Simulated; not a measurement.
# VC2Be2, r2SCAN +U with spin-orbit coupling: a self-consistent calculation at fixed positions

Program: an electronic-structure code (development build), plane waves with its own PAW datasets. The cell is a known structure type with other elements put in, at an estimated volume. It was generated, and needn't be a real material.

## Input

Lengths are in Å, energies in eV and positions fractional. Keys for the starting density, mixing and convergence are left out.

```yaml
crystal:
  lattice:
    - [1.4432, 2.499691, 0.0]
    - [-1.4432, 2.499691, 0.0]
    - [0.0, 0.0, 4.969379]
  atoms:
    - { symbol: V, position: [0.0, 0.0, 0.0], spin: 2, spin_axis: [0.5, 0.86602, 0.0] }
    - { symbol: C, position: [0.33333, 0.33334, 0.2759] }
    - { symbol: C, position: [0.66667, 0.66666, 0.7241] }
    - { symbol: Be, position: [0.33333, 0.33334, 0.622] }
    - { symbol: Be, position: [0.66667, 0.66666, 0.378] }
kpoints:
  mp_grid: { grid: [7, 7, 4], shift: [0.0, 0.0, 0.0] }
magnetization:
  noncollinear: true
  spin_orbit: true
scf:
  occupations: { method: fermi_dirac }
hamiltonian:
  pseudopotentials: { kind: paw_fr }
  xc: r2scan
  hubbard:
    projectors: all-electron-ortho-atomic
    sites: [{ species: V, l: d, u_eff: 2.19 }]
basis:
  ecutwfc: 500
```

## Result

- Free energy: -3604.9390 eV per cell, -720.9878 eV per atom (its zero depends on the PAW datasets)
- Energy extrapolated to zero smearing: -3604.9295 eV per cell
- Valence electrons: 25
- k-points at the start of the run: 99
- Spin: spinor wavefunctions
- Total spin moment of the cell: about (0.5, 0.8, 0.0) μB

Electrons near each atom are the smooth valence density's integral over a sphere (radii in Å: V 1.40, C 1.06, Be 1.31). The spheres may overlap, only waves up to 11 Å⁻¹ are summed, and the values aren't ionic charges. The spin moments are the program's own, under a smooth weight round each atom that overlaps its neighbours', so an atom can show some of a neighbour's spin and they needn't add up to the total.

| Atom | Electrons | Spin moment (x, y, z), μB |
|---|---|---|
| V 1 | 12.85 | 0.52, 0.91, 0.00 |
| C 2 | 4.25 | -0.02, -0.03, 0.00 |
| C 3 | 4.25 | -0.02, -0.03, 0.00 |
| Be 4 | 3.99 | -0.02, -0.03, 0.00 |
| Be 5 | 3.99 | -0.02, -0.03, 0.00 |

Eigenvalues of the Hubbard occupation matrices (spin and orbital together):

- V 1 3d: 0.14 0.19 0.19 0.35 0.35 0.40 0.40 0.49 0.49 0.73

Long-wave Fourier components of the smooth valence density, as its integral over the cell times exp(-iG·r), in electrons:

| h k l | d, Å | Re | Im |
|---|---|---|---|
| 0 0 1 | 4.969 | 7.77 | 0.00 |
| 0 1 0 | 2.500 | 4.78 | 0.00 |
| 1 0 0 | 2.500 | 4.78 | 0.00 |
| 1 1 0 | 2.500 | 4.78 | 0.00 |
| 0 0 2 | 2.485 | 3.37 | 0.00 |
| 0 1 1 | 2.233 | 4.39 | 0.00 |
| 0 1 -1 | 2.233 | 9.38 | 0.00 |
| 1 0 1 | 2.233 | 4.39 | 0.00 |
| 1 0 -1 | 2.233 | 9.38 | 0.00 |
| 1 1 1 | 2.233 | 9.38 | 0.00 |
| 1 1 -1 | 2.233 | 4.39 | 0.00 |
| 0 1 2 | 1.762 | 6.07 | 0.00 |
| 0 1 -2 | 1.762 | 5.11 | 0.00 |
| 1 0 2 | 1.762 | 6.07 | 0.00 |

This state isn't known to be the ground state.
